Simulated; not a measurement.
# LuS2Na, a composed functional: a self-consistent calculation at fixed positions

Program: an electronic-structure code (development build), plane waves with its own PAW datasets. The cell is disordered. It was generated, and needn't be a real material.

## Input

Lengths are in Å, energies in eV and positions fractional. Keys for the starting density, mixing and convergence are left out.

```yaml
crystal:
  lattice:
    - [4.246199, 0.467182, -0.227088]
    - [0.340389, 4.844009, 0.038165]
    - [0.006126, 0.462237, 4.439887]
  atoms:
    - { symbol: Lu, position: [0.001099, 0.819685, 0.905327] }
    - { symbol: S, position: [0.161974, 0.440269, 0.476735] }
    - { symbol: S, position: [0.592117, 0.696039, 0.450592] }
    - { symbol: Na, position: [0.568174, 0.341794, 0.036388] }
kpoints:
  mp_grid: { grid: [4, 4, 4], shift: [0.0, 0.0, 0.0] }
magnetization:
  spin_polarized: false
scf:
  occupations: { method: fermi_dirac }
  lower_state_search: "off"
hamiltonian:
  pseudopotentials: { kind: paw }
  xc:
    exchange: { pbe: { weight: 1.0, kappa: 0.472, mu: 0.2543 } }
    correlation: pbesol
basis:
  ecutwfc: 420
```

## Result

- Free energy: -18074.4337 eV per cell, -4518.6084 eV per atom (its zero depends on the PAW datasets)
- Energy extrapolated to zero smearing: -18074.3809 eV per cell
- Valence electrons: 46
- k-points at the start of the run: 36
- Spin: not polarised

Electrons near each atom are the smooth valence density's integral over a sphere (radii in Å: Lu 1.40, S 1.32, Na 1.40). The spheres may overlap, only waves up to 11 Å⁻¹ are summed, and the values aren't ionic charges.

| Atom | Electrons |
|---|---|
| Lu 1 | 22.75 |
| S 2 | 5.28 |
| S 3 | 5.28 |
| Na 4 | 8.44 |

Long-wave Fourier components of the smooth valence density, as its integral over the cell times exp(-iG·r), in electrons:

| h k l | d, Å | Re | Im |
|---|---|---|---|
| 0 1 0 | 4.744 | -0.82 | 14.9 |
| 0 0 1 | 4.428 | 16.1 | 7.84 |
| 1 0 0 | 4.202 | 12.0 | 1.77 |
| 1 1 0 | 3.479 | 10.4 | 19.3 |
| 0 1 1 | 3.451 | -3.27 | 12.4 |
| 1 0 -1 | 3.146 | 8.53 | -8.22 |
| 0 1 -1 | 3.058 | 15.2 | 0.57 |
| 1 0 1 | 2.959 | 9.73 | 14.8 |
| 1 -1 0 | 2.892 | 9.44 | -17.8 |
| 1 1 1 | 2.787 | 5.45 | 19.5 |
| 1 1 -1 | 2.687 | 20.9 | 13.0 |
| 1 -1 -1 | 2.561 | -1.96 | -23.5 |
| 0 2 0 | 2.372 | -11.9 | 16.7 |
| 1 -1 1 | 2.303 | 11.4 | -15.6 |

This state isn't known to be the ground state.
